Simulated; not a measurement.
# C2Cl6F6Si2, RPBE: a self-consistent calculation at fixed positions

Program: an electronic-structure code (development build), plane waves with its own PAW datasets. The cell is a slab in vacuum. It was generated, and needn't be a real material.

## Input

Lengths are in Å, energies in eV and positions fractional. Keys for the starting density, mixing and convergence are left out.

```yaml
crystal:
  lattice:
    - [7.497432, 0.0, 0.0]
    - [0.307881, 6.294978, 0.0]
    - [0.0, 0.0, 15.180116]
  atoms:
    - { symbol: C, position: [0.449922, 0.255483, 0.223412] }
    - { symbol: C, position: [0.786255, 0.75634, 0.362878] }
    - { symbol: Cl, position: [0.045017, 0.175571, 0.20156] }
    - { symbol: Cl, position: [0.722059, 0.807885, 0.07975] }
    - { symbol: Cl, position: [0.230964, 0.85283, 0.392428] }
    - { symbol: Cl, position: [0.327174, 0.204013, 0.036952] }
    - { symbol: F, position: [0.477492, 0.059167, 0.23314] }
    - { symbol: F, position: [0.796707, 0.029279, 0.359426] }
    - { symbol: Cl, position: [0.230018, 0.637153, 0.137308] }
    - { symbol: Cl, position: [0.028583, 0.400784, 0.451316] }
    - { symbol: Si, position: [0.267305, 0.314604, 0.151854] }
    - { symbol: Si, position: [0.016239, 0.711109, 0.450852] }
    - { symbol: F, position: [0.444264, 0.362308, 0.305316] }
    - { symbol: F, position: [0.664106, 0.744036, 0.401833] }
    - { symbol: F, position: [0.822193, 0.694079, 0.287564] }
    - { symbol: F, position: [0.607187, 0.321209, 0.189204] }
kpoints:
  mp_grid: { grid: [3, 3, 1], shift: [0.0, 0.5, 0.0] }
magnetization:
  spin_polarized: false
scf:
  occupations: { method: fermi_dirac }
  lower_state_search: "off"
hamiltonian:
  pseudopotentials: { kind: paw }
  xc: rpbe
basis:
  ecutwfc: 420
```

## Result

- Free energy: -13142.4681 eV per cell, -821.4043 eV per atom (its zero depends on the PAW datasets)
- Energy extrapolated to zero smearing: -13142.3018 eV per cell
- Valence electrons: 100
- k-points at the start of the run: 5
- Spin: not polarised

Electrons near each atom are the smooth valence density's integral over a sphere (radii in Å: C 1.06, Cl 1.28, F 0.96, Si 1.40). The spheres may overlap, only waves up to 11 Å⁻¹ are summed, and the values aren't ionic charges.

| Atom | Electrons |
|---|---|
| C 1 | 5.80 |
| C 2 | 6.68 |
| Cl 3 | 6.28 |
| Cl 4 | 5.96 |
| Cl 5 | 6.24 |
| Cl 6 | 6.38 |
| F 7 | 6.97 |
| F 8 | 6.64 |
| Cl 9 | 6.30 |
| Cl 10 | 6.33 |
| Si 11 | 4.85 |
| Si 12 | 3.80 |
| F 13 | 6.80 |
| F 14 | 7.16 |
| F 15 | 6.94 |
| F 16 | 6.84 |

Long-wave Fourier components of the smooth valence density, as the integral over the cell of the density times exp(-iG·r), in electrons:

| h k l | d, Å | Re | Im |
|---|---|---|---|
| 0 0 1 | 15.180 | -6.45 | -69.7 |
| 0 0 2 | 7.590 | -14.6 | 7.14 |
| 1 0 0 | 7.489 | -6.85 | 3.57 |
| 1 0 1 | 6.716 | -6.21 | -0.50 |
| 1 0 -1 | 6.716 | -16.5 | -19.6 |
| 0 1 0 | 6.295 | 2.67 | -1.48 |
| 0 1 1 | 5.815 | -3.22 | -15.5 |
| 0 1 -1 | 5.815 | 5.16 | -9.85 |
| 1 0 2 | 5.331 | -0.65 | 1.48 |
| 1 0 -2 | 5.331 | 25.8 | -11.4 |
| 0 0 3 | 5.060 | 1.33 | -11.8 |
| 1 1 0 | 4.939 | -18.9 | 16.1 |
| 0 1 2 | 4.845 | -16.9 | 16.0 |
| 0 1 -2 | 4.845 | 13.1 | 7.68 |

This state isn't known to be the ground state.
